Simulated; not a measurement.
# Ho2Cu2As4, PBE: a self-consistent calculation at fixed positions

Program: an electronic-structure code (development build), plane waves with its own PAW datasets. The cell is a crystal's, with a point defect. It was generated, and needn't be a real material.

## Input

Lengths are in Å, energies in eV and positions fractional. Keys for the starting density, mixing and convergence are left out.

```yaml
crystal:
  lattice:
    - [3.894798, 0.081158, -0.052187]
    - [0.081158, 3.83528, 0.008365]
    - [-0.132277, 0.021203, 10.063196]
  atoms:
    - { symbol: Ho, position: [0.253998, 0.254051, 0.256181] }
    - { symbol: Ho, position: [0.696069, 0.775459, 0.746107] }
    - { symbol: Cu, position: [0.737939, 0.282178, 0.495578] }
    - { symbol: As, position: [0.261811, 0.76646, 0.496965] }
    - { symbol: As, position: [0.801599, 0.17527, 0.990471] }
    - { symbol: As, position: [0.269524, 0.763942, 0.00851] }
    - { symbol: As, position: [0.780273, 0.751059, 0.365344] }
    - { symbol: Cu, position: [0.22689, 0.288451, 0.660418] }
kpoints:
  mp_grid: { grid: [5, 5, 2], shift: [0.0, 0.0, 0.0] }
magnetization:
  spin_polarized: false
scf:
  occupations: { method: fermi_dirac }
  lower_state_search: "off"
hamiltonian:
  pseudopotentials: { kind: paw }
  xc: pbe
basis:
  ecutwfc: 420
```

## Result

- Free energy: -55310.7494 eV per cell, -6913.8437 eV per atom (its zero depends on the PAW datasets)
- Energy extrapolated to zero smearing: -55310.0799 eV per cell
- Valence electrons: 140
- k-points at the start of the run: 26
- Spin: not polarised

Electrons near each atom are the smooth valence density's integral over a sphere (radii in Å: Ho 1.40, Cu 1.40, As 1.40). The spheres may overlap, only waves up to 11 Å⁻¹ are summed, and the values aren't ionic charges.

| Atom | Electrons |
|---|---|
| Ho 1 | 19.04 |
| Ho 2 | 18.99 |
| Cu 3 | 18.98 |
| As 4 | 14.47 |
| As 5 | 14.08 |
| As 6 | 14.06 |
| As 7 | 14.63 |
| Cu 8 | 18.70 |

Long-wave Fourier components of the smooth valence density, as the integral over the cell of the density times exp(-iG·r), in electrons:

| h k l | d, Å | Re | Im |
|---|---|---|---|
| 0 0 1 | 10.060 | -24.7 | 4.21 |
| 0 0 2 | 5.030 | 11.3 | -0.71 |
| 1 0 0 | 3.891 | -0.92 | -1.45 |
| 0 1 0 | 3.833 | 2.52 | -7.34 |
| 1 0 -1 | 3.662 | 11.0 | 0.28 |
| 1 0 1 | 3.597 | -7.38 | -7.78 |
| 0 1 1 | 3.588 | 2.15 | 6.27 |
| 0 1 -1 | 3.575 | 17.7 | 6.54 |
| 0 0 3 | 3.353 | 22.1 | -6.04 |
| 1 0 -2 | 3.118 | 28.1 | 9.21 |
| 0 1 2 | 3.056 | -15.4 | 5.32 |
| 0 1 -2 | 3.041 | 21.7 | -1.60 |
| 1 0 2 | 3.039 | -20.0 | 10.4 |
| 1 1 0 | 2.790 | -6.74 | -2.50 |

This state isn't known to be the ground state. Spin polarisation was switched off, and a magnetic state may lie much lower.
